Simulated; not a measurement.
# Hg4Sm2Au2, PBE: a self-consistent calculation at fixed positions

Program: an electronic-structure code (development build), plane waves with its own PAW datasets. The cell is a known structure type with other elements put in, then strained and with its atoms displaced. It was generated, and needn't be a real material.

## Input

Lengths are in Å, energies in eV and positions fractional. Keys for the starting density, mixing and convergence are left out.

```yaml
crystal:
  lattice:
    - [4.400194, -0.004993, 0.043356]
    - [-0.004993, 4.44768, 0.025883]
    - [0.091888, 0.054856, 9.485688]
  atoms:
    - { symbol: Hg, position: [0.292138, 0.203705, 0.820993] }
    - { symbol: Hg, position: [0.778937, 0.695624, 0.154194] }
    - { symbol: Sm, position: [0.741734, 0.755712, 0.749314] }
    - { symbol: Sm, position: [0.299254, 0.206403, 0.239058] }
    - { symbol: Hg, position: [0.758791, 0.247264, 0.513265] }
    - { symbol: Hg, position: [0.302944, 0.770193, 0.495382] }
    - { symbol: Au, position: [0.832424, 0.318118, 0.011438] }
    - { symbol: Au, position: [0.268654, 0.748259, 0.970894] }
kpoints:
  mp_grid: { grid: [4, 4, 2], shift: [0.5, 0.0, 0.0] }
magnetization:
  spin_polarized: false
scf:
  occupations: { method: fermi_dirac }
  lower_state_search: "off"
hamiltonian:
  pseudopotentials: { kind: paw }
  xc: pbe
basis:
  ecutwfc: 420
```

## Result

- Free energy: -98032.0729 eV per cell, -12254.0091 eV per atom (its zero depends on the PAW datasets)
- Energy extrapolated to zero smearing: -98031.2161 eV per cell
- Valence electrons: 150
- k-points at the start of the run: 16
- Spin: not polarised

Electrons near each atom are the smooth valence density's integral over a sphere (radii in Å: Hg 1.40, Sm 1.40, Au 1.40). The spheres may overlap, only waves up to 11 Å⁻¹ are summed, and the values aren't ionic charges.

| Atom | Electrons |
|---|---|
| Hg 1 | 18.85 |
| Hg 2 | 19.12 |
| Sm 3 | 13.76 |
| Sm 4 | 13.68 |
| Hg 5 | 18.60 |
| Hg 6 | 18.61 |
| Au 7 | 18.35 |
| Au 8 | 18.10 |

Long-wave Fourier components of the smooth valence density, as its integral over the cell times exp(-iG·r), in electrons:

| h k l | d, Å | Re | Im |
|---|---|---|---|
| 0 0 1 | 9.484 | 17.7 | 4.54 |
| 0 0 2 | 4.742 | 22.1 | -2.74 |
| 0 1 0 | 4.447 | -1.30 | 1.43 |
| 1 0 0 | 4.400 | -4.07 | -0.16 |
| 0 1 1 | 4.045 | -7.42 | 8.16 |
| 1 0 1 | 4.021 | 15.2 | -4.72 |
| 0 1 -1 | 4.009 | -10.7 | -3.73 |
| 1 0 -1 | 3.962 | 2.98 | 2.74 |
| 0 1 2 | 3.263 | 4.19 | 11.1 |
| 1 0 2 | 3.257 | 35.8 | -3.81 |
| 0 1 -2 | 3.225 | -18.1 | -3.99 |
| 1 0 -2 | 3.194 | -23.8 | 8.76 |
| 0 0 3 | 3.161 | -30.4 | -0.40 |
| 1 -1 0 | 3.132 | -11.1 | -11.2 |

This state isn't known to be the ground state.
